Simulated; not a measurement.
# Sn2Yb2Ni4, PBE: a self-consistent calculation at fixed positions

Program: an electronic-structure code (development build), plane waves with its own PAW datasets. The cell is a slab in vacuum. It was generated, and needn't be a real material.

## Input

Lengths are in Å, energies in eV and positions fractional. Keys for the starting density, mixing and convergence are left out.

```yaml
crystal:
  lattice:
    - [4.472109, 0.0, 0.0]
    - [2.291809, 3.894453, 0.0]
    - [0.0, 0.0, 16.451943]
  atoms:
    - { symbol: Sn, position: [0.118984, 0.12913, 0.086874] }
    - { symbol: Sn, position: [0.471636, 0.46175, 0.302788] }
    - { symbol: Yb, position: [0.794562, 0.802544, 0.19371] }
    - { symbol: Yb, position: [0.141511, 0.133506, 0.417747] }
    - { symbol: Ni, position: [0.461712, 0.464011, 0.136344] }
    - { symbol: Ni, position: [0.785267, 0.799587, 0.35861] }
    - { symbol: Ni, position: [0.803356, 0.786613, 0.025948] }
    - { symbol: Ni, position: [0.123165, 0.138781, 0.247082] }
kpoints:
  mp_grid: { grid: [5, 5, 1], shift: [0.5, 0.0, 0.0] }
magnetization:
  spin_polarized: false
scf:
  occupations: { method: fermi_dirac }
  lower_state_search: "off"
hamiltonian:
  pseudopotentials: { kind: paw }
  xc: pbe
basis:
  ecutwfc: 420
```

## Result

- Free energy: -62997.1593 eV per cell, -7874.6449 eV per atom (its zero depends on the PAW datasets)
- Energy extrapolated to zero smearing: -62996.9532 eV per cell
- Valence electrons: 148
- k-points at the start of the run: 13
- Spin: not polarised

Electrons near each atom are the smooth valence density's integral over a sphere (radii in Å: Sn 1.40, Yb 1.40, Ni 1.38). The spheres may overlap, only waves up to 11 Å⁻¹ are summed, and the values aren't ionic charges.

| Atom | Electrons |
|---|---|
| Sn 1 | 12.34 |
| Sn 2 | 12.42 |
| Yb 3 | 22.34 |
| Yb 4 | 22.10 |
| Ni 5 | 17.61 |
| Ni 6 | 17.65 |
| Ni 7 | 17.23 |
| Ni 8 | 17.74 |

Long-wave Fourier components of the smooth valence density, as its integral over the cell times exp(-iG·r), in electrons:

| h k l | d, Å | Re | Im |
|---|---|---|---|
| 0 0 1 | 16.452 | 13.3 | -102 |
| 0 0 2 | 8.226 | -16.8 | -5.05 |
| 0 0 3 | 5.484 | 4.73 | -23.8 |
| 0 0 4 | 4.113 | -11.1 | 7.54 |
| 1 1 0 | 3.902 | -22.6 | -5.99 |
| 0 1 0 | 3.894 | 18.8 | 8.52 |
| 1 0 0 | 3.854 | 18.8 | 9.96 |
| 1 1 1 | 3.797 | -4.04 | 27.5 |
| 1 1 -1 | 3.797 | 1.98 | 6.75 |
| 0 1 1 | 3.790 | -5.53 | 6.53 |
| 0 1 -1 | 3.790 | -12.1 | 24.6 |
| 1 0 1 | 3.753 | -0.65 | 7.25 |
| 1 0 -1 | 3.753 | -10.8 | 23.8 |
| 1 1 2 | 3.526 | 5.92 | -13.4 |

This state isn't known to be the ground state.
